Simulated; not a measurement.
# Mo6Os2, a composed functional: a self-consistent calculation at fixed positions

Program: an electronic-structure code (development build), plane waves with its own PAW datasets. The cell is strained, with displaced atoms. It was generated, and needn't be a real material.

## Input

Lengths are in Å, energies in eV and positions fractional. Keys for the starting density, mixing and convergence are left out.

```yaml
crystal:
  lattice:
    - [5.15528, 0.043036, 0.0595]
    - [0.043036, 4.886442, -0.096119]
    - [0.0595, -0.096119, 5.234744]
  atoms:
    - { symbol: Mo, position: [0.243168, 0.974623, 0.485382] }
    - { symbol: Mo, position: [0.502207, 0.744075, 0.011583] }
    - { symbol: Mo, position: [0.774883, 0.987874, 0.504679] }
    - { symbol: Mo, position: [0.446451, 0.23098, 0.050559] }
    - { symbol: Mo, position: [0.02203, 0.507365, 0.751072] }
    - { symbol: Mo, position: [0.010742, 0.541601, 0.24884] }
    - { symbol: Os, position: [0.011622, 0.001955, 0.01303] }
    - { symbol: Os, position: [0.506749, 0.493416, 0.535661] }
kpoints:
  mp_grid: { grid: [3, 3, 2], shift: [0, 0, 0] }
magnetization:
  spin_polarized: false
scf:
  occupations: { method: gaussian, width: 0.0383 }
hamiltonian:
  pseudopotentials: { kind: paw }
  xc:
    exchange: hjs_pbesol
    correlation: pbesol
    exx: { coeff: 0.18, omega: 0.19 }
basis:
  ecutwfc: 420
```

## Result

The hybrid ran on the mesh above. Its free energy and density were then corrected to a 4×4×4 mesh, by adding the change that a PBEsol run showed between the two meshes.

- Free energy: -52013.7009 eV per cell, -6501.7126 eV per atom (its zero depends on the PAW datasets)
- Valence electrons: 116
- k-points at the start of the run: 10
- Spin: not polarised

Electrons near each atom are the smooth valence density's integral over a sphere (radii in Å: Mo 1.40, Os 1.40). The spheres may overlap, only waves up to 11 Å⁻¹ are summed, and the values aren't ionic charges.

| Atom | Electrons |
|---|---|
| Mo 1 | 12.84 |
| Mo 2 | 12.80 |
| Mo 3 | 12.72 |
| Mo 4 | 12.88 |
| Mo 5 | 12.68 |
| Mo 6 | 12.79 |
| Os 7 | 15.00 |
| Os 8 | 14.85 |

Long-wave Fourier components of the smooth valence density, as its integral over the cell times exp(-iG·r), in electrons:

| h k l | d, Å | Re | Im |
|---|---|---|---|
| 0 0 1 | 5.231 | -0.12 | -3.24 |
| 1 0 0 | 5.154 | 2.74 | -6.41 |
| 0 1 0 | 4.883 | 1.13 | 5.32 |
| 1 0 1 | 3.715 | 0.50 | -3.98 |
| 0 1 -1 | 3.640 | 3.65 | 3.11 |
| 1 0 -1 | 3.629 | 3.67 | -3.95 |
| 1 1 0 | 3.577 | 2.56 | 2.92 |
| 1 -1 0 | 3.514 | 6.69 | -2.43 |
| 0 1 1 | 3.503 | 3.53 | -5.66 |
| 1 -1 1 | 2.977 | -3.66 | 1.57 |
| 1 1 -1 | 2.969 | -6.84 | -3.92 |
| 1 1 1 | 2.936 | -3.44 | -0.08 |
| 1 -1 -1 | 2.860 | 5.61 | 0.07 |
| 0 0 2 | 2.615 | 26.3 | -8.63 |

This state isn't known to be the ground state.
